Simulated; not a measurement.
# O6Ti2Hg2, PBE: a self-consistent calculation at fixed positions

Program: an electronic-structure code (development build), plane waves with its own PAW datasets. The cell is strained, with displaced atoms. It was generated, and needn't be a real material.

## Input

Lengths are in Å, energies in eV and positions fractional. Keys for the starting density, mixing and convergence are left out.

```yaml
crystal:
  lattice:
    - [2.649947, 4.600873, -0.073335]
    - [-2.640988, 4.5957, -0.052625]
    - [-2.661436, 1.468855, 4.515121]
  atoms:
    - { symbol: O, position: [0.663732, 0.092702, 0.740963] }
    - { symbol: O, position: [0.241732, 0.927721, 0.750338] }
    - { symbol: O, position: [0.846709, 0.491489, 0.758066] }
    - { symbol: O, position: [0.75234, 0.089348, 0.253207] }
    - { symbol: O, position: [0.340499, 0.915085, 0.252441] }
    - { symbol: O, position: [0.165711, 0.501942, 0.245118] }
    - { symbol: Ti, position: [0.006848, 0.995171, 0.014583] }
    - { symbol: Ti, position: [0.501304, 0.991116, 0.499739] }
    - { symbol: Hg, position: [0.254509, 0.485805, 0.762963] }
    - { symbol: Hg, position: [0.752699, 0.512845, 0.249888] }
kpoints:
  mp_grid: { grid: [4, 5, 4], shift: [0.5, 0.0, 0.0] }
magnetization:
  spin_polarized: false
scf:
  occupations: { method: fermi_dirac }
  lower_state_search: "off"
hamiltonian:
  pseudopotentials: { kind: paw }
  xc: pbe
basis:
  ecutwfc: 420
```

## Result

- Free energy: -36033.9140 eV per cell, -3603.3914 eV per atom (its zero depends on the PAW datasets)
- Energy extrapolated to zero smearing: -36033.9140 eV per cell
- Valence electrons: 100
- k-points at the start of the run: 40
- Spin: not polarised

Electrons near each atom are the smooth valence density's integral over a sphere (radii in Å: O 0.95, Ti 1.40, Hg 1.40). The spheres may overlap, only waves up to 11 Å⁻¹ are summed, and the values aren't ionic charges.

| Atom | Electrons |
|---|---|
| O 1 | 5.70 |
| O 2 | 5.69 |
| O 3 | 5.73 |
| O 4 | 5.71 |
| O 5 | 5.78 |
| O 6 | 5.72 |
| Ti 7 | 12.03 |
| Ti 8 | 11.96 |
| Hg 9 | 18.57 |
| Hg 10 | 18.58 |

Long-wave Fourier components of the smooth valence density, as its integral over the cell times exp(-iG·r), in electrons:

| h k l | d, Å | Re | Im |
|---|---|---|---|
| 0 0 1 | 4.524 | 1.22 | -0.87 |
| 1 1 0 | 4.391 | -2.39 | -0.56 |
| 0 1 1 | 4.332 | 1.34 | -0.77 |
| 1 0 0 | 4.321 | 0.28 | -0.44 |
| 1 0 -1 | 3.838 | -5.18 | -1.03 |
| 0 1 0 | 3.810 | -5.15 | -0.30 |
| 1 1 1 | 3.759 | -5.49 | 0.79 |
| 1 1 -1 | 2.766 | 30.1 | 1.08 |
| 0 1 2 | 2.718 | 29.6 | -1.93 |
| 1 0 1 | 2.702 | 30.3 | -2.01 |
| 2 1 0 | 2.654 | 25.1 | -0.77 |
| 1 2 1 | 2.650 | 24.9 | -1.07 |
| 1 -1 -1 | 2.645 | 25.0 | -0.30 |
| 1 0 -2 | 2.357 | -1.71 | 0.68 |

This state isn't known to be the ground state.
